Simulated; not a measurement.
# Cu, r2SCAN: a self-consistent calculation at fixed positions

Program: an electronic-structure code (development build), plane waves with its own PAW datasets. The system is an isolated atom, molecule or cluster in a periodic box.

## Input

Lengths are in Å, energies in eV and positions fractional. Keys for the starting density, mixing and convergence are left out.

```yaml
crystal:
  lattice:
    - [11.243318, 0.0, 0.0]
    - [0.0, 9.476515, 0.0]
    - [0.0, 0.0, 8.254787]
  atoms:
    - { symbol: Cu, position: [0.388551, 0.359712, 0.099374] }
kpoints:
  mp_grid: { grid: [1, 1, 1], shift: [0.0, 0.0, 0.0] }
magnetization:
  spin_polarized: false
scf:
  occupations: { method: fermi_dirac, width: 0.0202 }
  lower_state_search: "off"
hamiltonian:
  pseudopotentials: { kind: paw }
  xc: r2scan
basis:
  ecutwfc: 500
```

## Result

- Free energy: -6626.9341 eV per cell, -6626.9341 eV per atom (its zero depends on the PAW datasets)
- Energy extrapolated to zero smearing: -6626.9201 eV per cell
- Valence electrons: 19
- k-points at the start of the run: 1
- Spin: not polarised

Electrons near each atom are the smooth valence density's integral over a sphere (radii in Å: Cu 1.40). The spheres may overlap, only waves up to 11 Å⁻¹ are summed, and the values aren't ionic charges.

| Atom | Electrons |
|---|---|
| Cu 1 | 17.92 |

Long-wave Fourier components of the smooth valence density, as its integral over the cell times exp(-iG·r), in electrons:

| h k l | d, Å | Re | Im |
|---|---|---|---|
| 1 0 0 | 11.243 | -14.2 | -12.0 |
| 0 1 0 | 9.476 | -11.7 | -14.2 |
| 0 0 1 | 8.255 | 14.8 | -10.6 |
| 1 1 0 | 7.246 | -0.20 | 18.0 |
| 1 -1 0 | 7.246 | 17.7 | -3.24 |
| 1 0 1 | 6.654 | -17.8 | -1.35 |
| 1 0 -1 | 6.654 | -4.34 | -17.3 |
| 0 1 1 | 6.224 | -17.1 | -4.49 |
| 0 1 -1 | 6.224 | -1.15 | -17.6 |
| 2 0 0 | 5.622 | 2.95 | 17.2 |
| 1 1 1 | 5.446 | 9.97 | 14.2 |
| 1 1 -1 | 5.446 | -10.3 | 13.9 |
| 1 -1 1 | 5.446 | 12.0 | -12.5 |
| 1 -1 -1 | 5.446 | 15.6 | 7.43 |

This state isn't known to be the ground state.
